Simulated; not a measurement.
# Tb4Hg4, r2SCAN: a self-consistent calculation at fixed positions

Program: an electronic-structure code (development build), plane waves with its own PAW datasets. The cell is strained, with displaced atoms. It was generated, and needn't be a real material.

## Input

Lengths are in Å, energies in eV and positions fractional. Keys for the starting density, mixing and convergence are left out.

```yaml
crystal:
  lattice:
    - [7.350828, 3.511997, -0.193845]
    - [-0.167835, 7.359665, -0.20431]
    - [-0.045845, -0.102155, 3.609184]
  atoms:
    - { symbol: Tb, position: [0.258568, 0.126655, 0.496323] }
    - { symbol: Tb, position: [0.256778, 0.624227, 0.508461] }
    - { symbol: Tb, position: [0.740674, 0.382652, 0.524212] }
    - { symbol: Tb, position: [0.748954, 0.871552, 0.500025] }
    - { symbol: Hg, position: [0.002861, 0.012415, 0.024869] }
    - { symbol: Hg, position: [0.998703, 0.502937, 0.990856] }
    - { symbol: Hg, position: [0.498383, 0.250548, 0.993613] }
    - { symbol: Hg, position: [0.496938, 0.745172, 0.994035] }
kpoints:
  mp_grid: { grid: [3, 3, 5], shift: [0.5, 0.5, 0.0] }
magnetization:
  spin_polarized: false
scf:
  occupations: { method: fermi_dirac }
  lower_state_search: standard
hamiltonian:
  pseudopotentials: { kind: paw }
  xc: r2scan
basis:
  ecutwfc: 500
```

## Result

- Free energy: -95121.3567 eV per cell, -11890.1696 eV per atom (its zero depends on the PAW datasets)
- Energy extrapolated to zero smearing: -95121.0573 eV per cell
- Valence electrons: 156
- k-points at the start of the run: 23
- Spin: not polarised

Electrons near each atom are the smooth valence density's integral over a sphere (radii in Å: Tb 1.40, Hg 1.40). The spheres may overlap, only waves up to 11 Å⁻¹ are summed, and the values aren't ionic charges.

| Atom | Electrons |
|---|---|
| Tb 1 | 16.83 |
| Tb 2 | 16.82 |
| Tb 3 | 16.82 |
| Tb 4 | 16.80 |
| Hg 5 | 18.73 |
| Hg 6 | 18.75 |
| Hg 7 | 18.79 |
| Hg 8 | 18.79 |

Long-wave Fourier components of the smooth valence density, as its integral over the cell times exp(-iG·r), in electrons:

| h k l | d, Å | Re | Im |
|---|---|---|---|
| 1 0 0 | 7.427 | -2.77 | -0.71 |
| 0 1 0 | 6.709 | -1.66 | -0.43 |
| 1 1 0 | 6.466 | 0.19 | -1.40 |
| 1 -1 0 | 4.197 | 1.69 | -0.62 |
| 2 1 0 | 4.020 | -0.84 | -1.09 |
| 2 0 0 | 3.713 | 5.16 | 1.41 |
| 1 2 0 | 3.672 | 4.74 | -0.46 |
| 0 0 1 | 3.604 | 4.86 | 2.10 |
| 0 2 0 | 3.354 | 0.39 | -3.45 |
| 1 0 -1 | 3.277 | 3.35 | 2.09 |
| 1 1 -1 | 3.234 | 0.42 | -0.47 |
| 2 2 0 | 3.233 | 3.27 | -4.44 |
| 0 1 -1 | 3.229 | -0.46 | 3.55 |
| 1 0 1 | 3.209 | 0.29 | -2.86 |

This state isn't known to be the ground state.
